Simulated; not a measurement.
# Bi2BrO4Lu, r2SCAN: a self-consistent calculation at fixed positions

Program: an electronic-structure code (development build), plane waves with its own PAW datasets. The cell is a known structure type with other elements put in, then strained and with its atoms displaced. It was generated, and needn't be a real material.

## Input

Lengths are in Å, energies in eV and positions fractional. Keys for the starting density, mixing and convergence are left out.

```yaml
crystal:
  lattice:
    - [3.800971, -0.000501, -0.000465]
    - [-0.000501, 3.798253, -0.000487]
    - [-0.001146, -0.001202, 9.366514]
  atoms:
    - { symbol: Bi, position: [0.511893, 0.510126, 0.749255] }
    - { symbol: Bi, position: [0.49467, 0.503649, 0.247132] }
    - { symbol: Br, position: [0.013297, 0.00486, 0.50587] }
    - { symbol: O, position: [0.495762, 0.997299, 0.857705] }
    - { symbol: O, position: [0.988666, 0.498164, 0.859408] }
    - { symbol: O, position: [0.495546, 0.022115, 0.137423] }
    - { symbol: O, position: [0.99139, 0.48632, 0.136706] }
    - { symbol: Lu, position: [0.009395, 0.008485, 0.999383] }
kpoints:
  mp_grid: { grid: [5, 5, 2], shift: [0.0, 0.5, 0.5] }
magnetization:
  spin_polarized: false
scf:
  occupations: { method: gaussian, width: 0.0117 }
  lower_state_search: "off"
hamiltonian:
  pseudopotentials: { kind: paw }
  xc: r2scan
basis:
  ecutwfc: 500
```

## Result

- Free energy: -44639.2447 eV per cell, -5579.9056 eV per atom (its zero depends on the PAW datasets)
- Energy extrapolated to zero smearing: -44639.2447 eV per cell
- Valence electrons: 86
- k-points at the start of the run: 25
- Spin: not polarised

Electrons near each atom are the smooth valence density's integral over a sphere (radii in Å: Bi 1.40, Br 1.40, O 0.95, Lu 1.40). The spheres may overlap, only waves up to 11 Å⁻¹ are summed, and the values aren't ionic charges.

| Atom | Electrons |
|---|---|
| Bi 1 | 12.88 |
| Bi 2 | 12.86 |
| Br 3 | 6.09 |
| O 4 | 5.81 |
| O 5 | 5.81 |
| O 6 | 5.82 |
| O 7 | 5.81 |
| Lu 8 | 23.06 |

Long-wave Fourier components of the smooth valence density, as its integral over the cell times exp(-iG·r), in electrons:

| h k l | d, Å | Re | Im |
|---|---|---|---|
| 0 0 1 | 9.367 | 32.5 | 0.56 |
| 0 0 2 | 4.683 | 0.01 | -0.80 |
| 1 0 0 | 3.801 | 4.21 | -0.74 |
| 0 1 0 | 3.798 | 4.20 | -1.44 |
| 1 0 -1 | 3.522 | 16.1 | -0.76 |
| 1 0 1 | 3.522 | 14.0 | -0.36 |
| 0 1 -1 | 3.520 | 16.1 | -1.86 |
| 0 1 1 | 3.519 | 13.7 | -1.34 |
| 0 0 3 | 3.122 | -1.92 | -0.13 |
| 1 0 -2 | 2.952 | 35.5 | -1.87 |
| 1 0 2 | 2.951 | 35.3 | -1.28 |
| 0 1 -2 | 2.950 | 36.2 | -1.81 |
| 0 1 2 | 2.950 | 34.1 | -1.22 |
| 1 -1 0 | 2.687 | 15.4 | -0.74 |

This state isn't known to be the ground state.
